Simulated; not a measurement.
# Se2Pd4Er4, r2SCAN: a self-consistent calculation at fixed positions

Program: an electronic-structure code (development build), plane waves with its own PAW datasets. The cell is a known structure type with other elements put in, at an estimated volume. It was generated, and needn't be a real material.

## Input

Lengths are in Å, energies in eV and positions fractional. Keys for the starting density, mixing and convergence are left out.

```yaml
crystal:
  lattice:
    - [7.541872, 0.0, 0.0]
    - [0.0, 7.541872, 0.0]
    - [0.0, 0.0, 3.605474]
  atoms:
    - { symbol: Se, position: [0.0, 0.0, 0.0] }
    - { symbol: Se, position: [0.5, 0.5, 0.0] }
    - { symbol: Pd, position: [0.3762, 0.8762, 0.0] }
    - { symbol: Pd, position: [0.1238, 0.3762, 0.0] }
    - { symbol: Pd, position: [0.6238, 0.1238, 0.0] }
    - { symbol: Pd, position: [0.8762, 0.6238, 0.0] }
    - { symbol: Er, position: [0.1746, 0.6746, 0.5] }
    - { symbol: Er, position: [0.3254, 0.1746, 0.5] }
    - { symbol: Er, position: [0.8254, 0.3254, 0.5] }
    - { symbol: Er, position: [0.6746, 0.8254, 0.5] }
kpoints:
  mp_grid: { grid: [3, 3, 5], shift: [0.5, 0.5, 0.0] }
magnetization:
  spin_polarized: false
scf:
  occupations: { method: fermi_dirac }
  lower_state_search: standard
hamiltonian:
  pseudopotentials: { kind: paw }
  xc: r2scan
basis:
  ecutwfc: 500
```

## Result

- Free energy: -87296.0648 eV per cell, -8729.6065 eV per atom (its zero depends on the PAW datasets)
- Energy extrapolated to zero smearing: -87295.2990 eV per cell
- Valence electrons: 192
- k-points at the start of the run: 9
- Spin: not polarised

Electrons near each atom are the smooth valence density's integral over a sphere (radii in Å: Se 1.40, Pd 1.40, Er 1.40). The spheres may overlap, only waves up to 11 Å⁻¹ are summed, and the values aren't ionic charges.

| Atom | Electrons |
|---|---|
| Se 1 | 14.98 |
| Se 2 | 14.98 |
| Pd 3 | 17.47 |
| Pd 4 | 17.47 |
| Pd 5 | 17.47 |
| Pd 6 | 17.47 |
| Er 7 | 20.05 |
| Er 8 | 20.05 |
| Er 9 | 20.05 |
| Er 10 | 20.05 |

Long-wave Fourier components of the smooth valence density, as its integral over the cell times exp(-iG·r), in electrons:

| h k l | d, Å | Re | Im |
|---|---|---|---|
| 1 1 0 | 5.333 | -19.4 | 0.00 |
| 1 -1 0 | 5.333 | -19.4 | 0.00 |
| 0 2 0 | 3.771 | -12.7 | 0.00 |
| 2 0 0 | 3.771 | -12.7 | 0.00 |
| 0 0 1 | 3.606 | 12.8 | 0.00 |
| 1 2 0 | 3.373 | -9.32 | 0.00 |
| 1 -2 0 | 3.373 | 9.32 | 0.00 |
| 2 1 0 | 3.373 | 9.32 | 0.00 |
| 2 -1 0 | 3.373 | -9.32 | 0.00 |
| 1 1 1 | 2.987 | 10.1 | 0.00 |
| 1 1 -1 | 2.987 | 10.1 | 0.00 |
| 1 -1 1 | 2.987 | 10.1 | 0.00 |
| 1 -1 -1 | 2.987 | 10.1 | 0.00 |
| 2 2 0 | 2.667 | 38.6 | 0.00 |

This state isn't known to be the ground state.
